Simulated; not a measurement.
# C2B4Tb2Ni4, PBE: a self-consistent calculation at fixed positions

Program: an electronic-structure code (development build), plane waves with its own PAW datasets. The cell is strained, with displaced atoms. It was generated, and needn't be a real material.

## Input

Lengths are in Å, energies in eV and positions fractional. Keys for the starting density, mixing and convergence are left out.

```yaml
crystal:
  lattice:
    - [-1.739503, 1.901171, 5.298699]
    - [3.590256, 0.061077, 0.017035]
    - [0.122153, 7.286302, 0.149575]
  atoms:
    - { symbol: C, position: [0.033604, 0.044019, 0.985363] }
    - { symbol: C, position: [0.009523, 0.99482, 0.475237] }
    - { symbol: B, position: [0.259724, 0.129374, 0.951394] }
    - { symbol: B, position: [0.294405, 0.136904, 0.435493] }
    - { symbol: B, position: [0.70125, 0.880972, 0.575385] }
    - { symbol: B, position: [0.710153, 0.829924, 0.063289] }
    - { symbol: Tb, position: [0.995183, 0.518759, 0.256398] }
    - { symbol: Tb, position: [0.995245, 0.507115, 0.762352] }
    - { symbol: Ni, position: [0.496331, 0.244872, 0.617272] }
    - { symbol: Ni, position: [0.494333, 0.253579, 0.133066] }
    - { symbol: Ni, position: [0.490263, 0.743282, 0.888657] }
    - { symbol: Ni, position: [0.513779, 0.750692, 0.399256] }
kpoints:
  mp_grid: { grid: [4, 5, 3], shift: [0.5, 0.0, 0.5] }
magnetization:
  spin_polarized: false
scf:
  occupations: { method: fermi_dirac }
  lower_state_search: "off"
hamiltonian:
  pseudopotentials: { kind: paw }
  xc: pbe
basis:
  ecutwfc: 420
```

## Result

- Free energy: -44364.6631 eV per cell, -3697.0553 eV per atom (its zero depends on the PAW datasets)
- Energy extrapolated to zero smearing: -44363.8396 eV per cell
- Valence electrons: 130
- k-points at the start of the run: 30
- Spin: not polarised

Electrons near each atom are the smooth valence density's integral over a sphere (radii in Å: C 1.06, B 1.15, Tb 1.40, Ni 1.38). The spheres may overlap, only waves up to 11 Å⁻¹ are summed, and the values aren't ionic charges.

| Atom | Electrons |
|---|---|
| C 1 | 4.43 |
| C 2 | 4.05 |
| B 3 | 3.93 |
| B 4 | 3.27 |
| B 5 | 3.20 |
| B 6 | 2.94 |
| Tb 7 | 17.02 |
| Tb 8 | 16.97 |
| Ni 9 | 18.11 |
| Ni 10 | 18.00 |
| Ni 11 | 17.97 |
| Ni 12 | 18.12 |

Long-wave Fourier components of the smooth valence density, as its integral over the cell times exp(-iG·r), in electrons:

| h k l | d, Å | Re | Im |
|---|---|---|---|
| 0 0 1 | 6.794 | -1.04 | -0.64 |
| 1 0 0 | 5.266 | -28.9 | -0.61 |
| 1 0 1 | 5.161 | 3.89 | -2.46 |
| 1 0 -1 | 3.583 | 1.56 | -2.41 |
| 1 0 2 | 3.484 | -24.7 | 3.80 |
| 0 1 0 | 3.406 | -16.3 | 1.49 |
| 0 0 2 | 3.397 | -8.62 | 3.26 |
| 1 -1 0 | 3.388 | -14.3 | -2.96 |
| 0 1 1 | 3.237 | -2.61 | -0.05 |
| 1 -1 1 | 3.146 | -3.23 | -1.25 |
| 1 -1 -1 | 2.929 | 2.71 | 2.45 |
| 0 1 -1 | 2.883 | -0.83 | -0.22 |
| 2 0 1 | 2.822 | -3.21 | 1.76 |
| 2 0 0 | 2.633 | 71.4 | 0.34 |

This state isn't known to be the ground state.
